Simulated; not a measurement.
# Yb2Br2O4H4, RPBE: a self-consistent calculation at fixed positions

Program: an electronic-structure code (development build), plane waves with its own PAW datasets. The cell is a known structure type with other elements put in, at an estimated volume. It was generated, and needn't be a real material.

## Input

Lengths are in Å, energies in eV and positions fractional. Keys for the starting density, mixing and convergence are left out.

```yaml
crystal:
  lattice:
    - [6.137805, 0.0, 0.0]
    - [0.0, 3.768146, 0.0]
    - [-2.519209, 0.0, 6.216505]
  atoms:
    - { symbol: Yb, position: [0.30639, 0.25, 0.12951] }
    - { symbol: Yb, position: [0.69361, 0.75, 0.87049] }
    - { symbol: Br, position: [0.246, 0.75, 0.4378] }
    - { symbol: Br, position: [0.754, 0.25, 0.5622] }
    - { symbol: O, position: [0.097, 0.75, 0.9173] }
    - { symbol: O, position: [0.903, 0.25, 0.0827] }
    - { symbol: O, position: [0.568, 0.75, 0.1625] }
    - { symbol: O, position: [0.432, 0.25, 0.8375] }
    - { symbol: H, position: [0.067042, 0.75, 0.765217] }
    - { symbol: H, position: [0.932958, 0.25, 0.234783] }
    - { symbol: H, position: [0.684051, 0.75, 0.307563] }
    - { symbol: H, position: [0.315949, 0.25, 0.692437] }
kpoints:
  mp_grid: { grid: [3, 5, 3], shift: [0.0, 0.5, 0.5] }
magnetization:
  spin_polarized: false
scf:
  occupations: { method: fermi_dirac }
  lower_state_search: "off"
hamiltonian:
  pseudopotentials: { kind: paw }
  xc: rpbe
basis:
  ecutwfc: 420
```

## Result

- Free energy: -35543.3147 eV per cell, -2961.9429 eV per atom (its zero depends on the PAW datasets)
- Energy extrapolated to zero smearing: -35543.0248 eV per cell
- Valence electrons: 90
- k-points at the start of the run: 15
- Spin: not polarised

Electrons near each atom are the smooth valence density's integral over a sphere (radii in Å: Yb 1.40, Br 1.40, O 0.95, H 0.66). The spheres may overlap, only waves up to 11 Å⁻¹ are summed, and the values aren't ionic charges.

| Atom | Electrons |
|---|---|
| Yb 1 | 21.91 |
| Yb 2 | 21.91 |
| Br 3 | 6.18 |
| Br 4 | 6.18 |
| O 5 | 5.86 |
| O 6 | 5.86 |
| O 7 | 5.87 |
| O 8 | 5.87 |
| H 9 | 1.07 |
| H 10 | 1.07 |
| H 11 | 1.07 |
| H 12 | 1.07 |

Long-wave Fourier components of the smooth valence density, as its integral over the cell times exp(-iG·r), in electrons:

| h k l | d, Å | Re | Im |
|---|---|---|---|
| 0 0 1 | 6.216 | 34.2 | 0.00 |
| 1 0 0 | 5.689 | -14.5 | 0.00 |
| 1 0 -1 | 5.305 | 16.0 | 0.00 |
| 1 0 1 | 3.580 | -25.5 | 0.00 |
| 1 0 -2 | 3.298 | 27.8 | 0.00 |
| 0 1 1 | 3.222 | -18.9 | 0.00 |
| 0 1 -1 | 3.222 | 18.9 | 0.00 |
| 1 1 0 | 3.141 | -24.2 | 0.00 |
| 1 -1 0 | 3.141 | 24.2 | 0.00 |
| 0 0 2 | 3.108 | 1.10 | 0.00 |
| 1 1 -1 | 3.072 | -20.1 | 0.00 |
| 1 -1 -1 | 3.072 | 20.1 | 0.00 |
| 2 0 -1 | 3.057 | -19.4 | 0.00 |
| 2 0 0 | 2.844 | -20.4 | 0.00 |

This state isn't known to be the ground state.
